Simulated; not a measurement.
# CoGa15N16, PBE +U: a self-consistent calculation at fixed positions

Program: an electronic-structure code (development build), plane waves with its own PAW datasets. The cell is a crystal's, with a point defect. It was generated, and needn't be a real material.

## Input

Lengths are in Å, energies in eV and positions fractional. Keys for the starting density, mixing and convergence are left out.

```yaml
crystal:
  lattice:
    - [-4.48786662, 4.48786662, 4.48786662]
    - [4.48786662, -4.48786662, 4.48786662]
    - [4.48786662, 4.48786662, -4.48786662]
  atoms:
    - { symbol: Co, position: [0.0, 0.0, 0.0], spin: 4.0 }
    - { symbol: Ga, position: [0.0, 0.25, 0.75] }
    - { symbol: Ga, position: [0.0, 0.5, 0.5] }
    - { symbol: Ga, position: [0.0, 0.75, 0.25] }
    - { symbol: Ga, position: [0.25, 0.0, 0.75] }
    - { symbol: Ga, position: [0.25, 0.25, 0.5] }
    - { symbol: Ga, position: [0.25, 0.5, 0.25] }
    - { symbol: Ga, position: [0.25, 0.75, 0.0] }
    - { symbol: Ga, position: [0.5, 0.0, 0.5] }
    - { symbol: Ga, position: [0.5, 0.25, 0.25] }
    - { symbol: Ga, position: [0.5, 0.5, 0.0] }
    - { symbol: Ga, position: [0.5, 0.75, 0.75] }
    - { symbol: Ga, position: [0.75, 0.0, 0.25] }
    - { symbol: Ga, position: [0.75, 0.25, 0.0] }
    - { symbol: Ga, position: [0.75, 0.5, 0.75] }
    - { symbol: Ga, position: [0.75, 0.75, 0.5] }
    - { symbol: "N", position: [0.25, 0.25, 0.25] }
    - { symbol: "N", position: [0.25, 0.5, 0.0] }
    - { symbol: "N", position: [0.25, 0.75, 0.75] }
    - { symbol: "N", position: [0.25, 0.0, 0.5] }
    - { symbol: "N", position: [0.5, 0.25, 0.0] }
    - { symbol: "N", position: [0.5, 0.5, 0.75] }
    - { symbol: "N", position: [0.5, 0.75, 0.5] }
    - { symbol: "N", position: [0.5, 0.0, 0.25] }
    - { symbol: "N", position: [0.75, 0.25, 0.75] }
    - { symbol: "N", position: [0.75, 0.5, 0.5] }
    - { symbol: "N", position: [0.75, 0.75, 0.25] }
    - { symbol: "N", position: [0.75, 0.0, 0.0] }
    - { symbol: "N", position: [0.0, 0.25, 0.5] }
    - { symbol: "N", position: [0.0, 0.5, 0.25] }
    - { symbol: "N", position: [0.0, 0.75, 0.0] }
    - { symbol: "N", position: [0.0, 0.0, 0.75] }
kpoints:
  mp_grid: { grid: [3, 3, 3], shift: [0.0, 0.0, 0.0] }
magnetization:
  spin_polarized: true
scf:
  occupations: { method: gaussian, width: 0.0234 }
hamiltonian:
  pseudopotentials: { kind: paw }
  xc: pbe
  hubbard:
    projectors: all-electron-ortho-atomic
    sites: [{ species: Co, l: d, u_eff: 3.46 }]
basis:
  ecutwfc: 420
```

## Result

- Free energy: -68024.8336 eV per cell, -2125.7760 eV per atom (its zero depends on the PAW datasets)
- Energy extrapolated to zero smearing: -68024.8336 eV per cell
- Valence electrons: 292
- k-points at the start of the run: 14 (the crystal's symmetry wasn't imposed)
- Spin: collinear

Electrons near each atom are the smooth valence density's integral over a sphere (radii in Å: Co 1.39, Ga 1.40, N 1.02). The spheres may overlap, only waves up to 11 Å⁻¹ are summed, and the values aren't ionic charges. The spin moments are the program's own, from other spheres that don't overlap.

| Atom | Electrons | Spin moment, μB |
|---|---|---|
| Co 1 | 17.15 | 2.63 |
| Ga 2 | 13.05 | 0.00 |
| Ga 3 | 13.05 | 0.00 |
| Ga 4 | 13.05 | 0.00 |
| Ga 5 | 13.05 | 0.00 |
| Ga 6 | 13.04 | 0.01 |
| Ga 7 | 13.05 | 0.00 |
| Ga 8 | 13.04 | 0.01 |
| Ga 9 | 13.05 | 0.00 |
| Ga 10 | 13.05 | 0.00 |
| Ga 11 | 13.05 | 0.00 |
| Ga 12 | 13.05 | 0.00 |
| Ga 13 | 13.05 | 0.00 |
| Ga 14 | 13.04 | 0.01 |
| Ga 15 | 13.05 | 0.00 |
| Ga 16 | 13.04 | 0.01 |
| N 17 | 4.99 | 0.15 |
| N 18 | 5.01 | 0.01 |
| N 19 | 5.02 | 0.01 |
| N 20 | 5.02 | 0.01 |
| N 21 | 5.01 | 0.01 |
| N 22 | 5.01 | 0.01 |
| N 23 | 5.02 | 0.01 |
| N 24 | 5.02 | 0.01 |
| N 25 | 5.02 | 0.01 |
| N 26 | 5.02 | 0.01 |
| N 27 | 5.01 | 0.01 |
| N 28 | 4.99 | 0.15 |
| N 29 | 5.02 | 0.01 |
| N 30 | 5.02 | 0.01 |
| N 31 | 4.99 | 0.15 |
| N 32 | 4.99 | 0.15 |

Eigenvalues of the Hubbard occupation matrices (spin up; spin down):

- Co 1 3d: 0.99 0.99 0.99 0.99 1.00; 0.13 0.26 0.40 0.40 0.99

Long-wave Fourier components of the smooth valence density, as its integral over the cell times exp(-iG·r), in electrons:

| h k l | d, Å | Re | Im |
|---|---|---|---|
| 0 0 1 | 6.347 | 3.89 | 0.00 |
| 0 1 0 | 6.347 | 3.90 | 0.00 |
| 0 1 -1 | 6.347 | 3.90 | 0.00 |
| 1 0 0 | 6.347 | 3.90 | 0.00 |
| 1 0 -1 | 6.347 | 3.90 | 0.00 |
| 1 -1 0 | 6.347 | 3.89 | 0.00 |
| 1 1 -1 | 4.488 | 3.77 | 0.00 |
| 1 -1 1 | 4.488 | 3.75 | 0.00 |
| 1 -1 -1 | 4.488 | 3.75 | 0.00 |
| 0 1 1 | 3.664 | 3.60 | -0.01 |
| 0 1 -2 | 3.664 | 3.60 | -0.01 |
| 0 2 -1 | 3.664 | 3.62 | 0.02 |
| 1 0 1 | 3.664 | 3.60 | -0.01 |
| 1 0 -2 | 3.664 | 3.60 | -0.01 |

This state isn't known to be the ground state.
